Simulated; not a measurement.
# Tb2B6Mo2, r2SCAN: a self-consistent calculation at fixed positions

Program: an electronic-structure code (development build), plane waves with its own PAW datasets. The cell is a known structure type with other elements put in, then strained and with its atoms displaced. It was generated, and needn't be a real material.

## Input

Lengths are in Å, energies in eV and positions fractional. Keys for the starting density, mixing and convergence are left out.

```yaml
crystal:
  lattice:
    - [6.729903, -0.050163, -0.003837]
    - [-0.023281, 3.087998, -0.0348]
    - [-1.078404, -0.050355, 5.189707]
  atoms:
    - { symbol: Tb, position: [0.297305, 0.210876, 0.835217] }
    - { symbol: Tb, position: [0.723322, 0.764738, 0.181285] }
    - { symbol: B, position: [0.001641, 0.247591, 0.437505] }
    - { symbol: B, position: [0.011433, 0.750835, 0.595695] }
    - { symbol: Mo, position: [0.777048, 0.263481, 0.653025] }
    - { symbol: Mo, position: [0.238789, 0.76604, 0.302895] }
    - { symbol: B, position: [0.0109, 0.218664, 0.071911] }
    - { symbol: B, position: [0.012106, 0.728847, 0.948631] }
    - { symbol: B, position: [0.505963, 0.29203, 0.43429] }
    - { symbol: B, position: [0.52866, 0.72063, 0.604691] }
kpoints:
  mp_grid: { grid: [3, 6, 4], shift: [0.5, 0.5, 0.0] }
magnetization:
  spin_polarized: false
scf:
  occupations: { method: fermi_dirac }
  lower_state_search: standard
hamiltonian:
  pseudopotentials: { kind: paw }
  xc: r2scan
basis:
  ecutwfc: 500
```

## Result

- Free energy: -30780.4739 eV per cell, -3078.0474 eV per atom (its zero depends on the PAW datasets)
- Energy extrapolated to zero smearing: -30780.3825 eV per cell
- Valence electrons: 84
- k-points at the start of the run: 36
- Spin: not polarised

Electrons near each atom are the smooth valence density's integral over a sphere (radii in Å: Tb 1.40, B 1.15, Mo 1.40). The spheres may overlap, only waves up to 11 Å⁻¹ are summed, and the values aren't ionic charges.

| Atom | Electrons |
|---|---|
| Tb 1 | 17.19 |
| Tb 2 | 17.21 |
| B 3 | 3.48 |
| B 4 | 3.45 |
| Mo 5 | 13.42 |
| Mo 6 | 13.04 |
| B 7 | 3.49 |
| B 8 | 3.55 |
| B 9 | 3.53 |
| B 10 | 3.36 |

Long-wave Fourier components of the smooth valence density, as its integral over the cell times exp(-iG·r), in electrons:

| h k l | d, Å | Re | Im |
|---|---|---|---|
| 1 0 0 | 6.587 | 0.34 | 0.33 |
| 0 0 1 | 5.188 | 0.62 | -1.54 |
| 1 0 -1 | 4.553 | -7.50 | -3.20 |
| 1 0 1 | 3.723 | 6.01 | -4.73 |
| 2 0 0 | 3.294 | -29.0 | 3.10 |
| 0 1 0 | 3.087 | 3.54 | 0.37 |
| 2 0 -1 | 3.080 | 6.82 | -2.39 |
| 1 -1 0 | 2.816 | 6.55 | -3.55 |
| 1 1 0 | 2.775 | -7.04 | -2.37 |
| 0 1 -1 | 2.680 | -24.6 | 1.25 |
| 0 1 1 | 2.627 | 28.8 | 1.30 |
| 1 0 -2 | 2.602 | -22.6 | 3.29 |
| 0 0 2 | 2.594 | -15.0 | -1.63 |
| 1 1 -1 | 2.563 | -14.7 | 1.65 |

This state isn't known to be the ground state.
